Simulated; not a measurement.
# Li6Ce2In4, PBE: a self-consistent calculation at fixed positions

Program: an electronic-structure code (development build), plane waves with its own PAW datasets. The cell is a known structure type with other elements put in, at an estimated volume. It was generated, and needn't be a real material.

## Input

Lengths are in Å, energies in eV and positions fractional. Keys for the starting density, mixing and convergence are left out.

```yaml
crystal:
  lattice:
    - [4.50829391, 0.0, 7.15267505]
    - [-2.25414695, 3.90429803, 0.0]
    - [4.50829391, 0.0, -7.15267505]
  atoms:
    - { symbol: Li, position: [0.48815, 0.6667, 0.84515] }
    - { symbol: Li, position: [0.98815, 0.6667, 0.34515] }
    - { symbol: Li, position: [0.01185, 0.3333, 0.65485] }
    - { symbol: Li, position: [0.51185, 0.3333, 0.15485] }
    - { symbol: Li, position: [0.25, 0.0, 0.75] }
    - { symbol: Li, position: [0.75, 0.0, 0.25] }
    - { symbol: Ce, position: [0.0, 0.0, 0.0] }
    - { symbol: Ce, position: [0.5, 0.0, 0.5] }
    - { symbol: In, position: [0.28971, 0.6667, 0.04359] }
    - { symbol: In, position: [0.78971, 0.6667, 0.54359] }
    - { symbol: In, position: [0.21029, 0.3333, 0.45641] }
    - { symbol: In, position: [0.71029, 0.3333, 0.95641] }
kpoints:
  mp_grid: { grid: [3, 5, 3], shift: [0.5, 0.0, 0.5] }
magnetization:
  spin_polarized: true
scf:
  occupations: { method: fermi_dirac, width: 0.0201 }
hamiltonian:
  pseudopotentials: { kind: paw }
  xc: pbe
basis:
  ecutwfc: 420
```

## Result

- Free energy: -36772.5873 eV per cell, -3064.3823 eV per atom (its zero depends on the PAW datasets)
- Energy extrapolated to zero smearing: -36772.5749 eV per cell
- Valence electrons: 94
- k-points at the start of the run: 23
- Spin: collinear
- Total spin moment of the cell: about 1.8 μB

Electrons near each atom are the smooth valence density's integral over a sphere (radii in Å: Li 1.40, Ce 1.40, In 1.40). The spheres may overlap, only waves up to 11 Å⁻¹ are summed, and the values aren't ionic charges. The spin moments are the program's own, from other spheres that don't overlap.

| Atom | Electrons | Spin moment, μB |
|---|---|---|
| Li 1 | 2.82 | 0.01 |
| Li 2 | 2.82 | 0.01 |
| Li 3 | 2.82 | 0.01 |
| Li 4 | 2.82 | 0.01 |
| Li 5 | 2.66 | 0.00 |
| Li 6 | 2.66 | 0.00 |
| Ce 7 | 9.32 | 0.71 |
| Ce 8 | 9.32 | 0.71 |
| In 9 | 11.59 | 0.01 |
| In 10 | 11.59 | 0.01 |
| In 11 | 11.59 | 0.01 |
| In 12 | 11.59 | 0.01 |

Long-wave Fourier components of the smooth valence density, as its integral over the cell times exp(-iG·r), in electrons:

| h k l | d, Å | Re | Im |
|---|---|---|---|
| 1 0 -1 | 7.153 | 8.99 | 0.00 |
| 0 1 0 | 3.904 | -5.42 | 0.00 |
| 1 0 1 | 3.904 | -5.42 | 0.00 |
| 1 -1 1 | 3.904 | -5.43 | 0.00 |
| 2 0 -2 | 3.576 | -20.7 | 0.00 |
| 1 1 -1 | 3.427 | 32.8 | 0.00 |
| 1 -1 -1 | 3.427 | -14.6 | 0.00 |
| 0 0 2 | 3.427 | 32.8 | 0.00 |
| 2 0 0 | 3.427 | -14.6 | 0.00 |
| 0 1 -2 | 3.427 | -14.6 | 0.00 |
| 2 -1 0 | 3.427 | 32.8 | 0.00 |
| 2 1 -2 | 2.637 | 31.5 | 0.00 |
| 2 -1 -2 | 2.637 | 17.5 | 0.00 |
| 1 0 -3 | 2.637 | 31.5 | 0.00 |

This state isn't known to be the ground state. An open f shell has many self-consistent states, and a run often ends in a higher one.
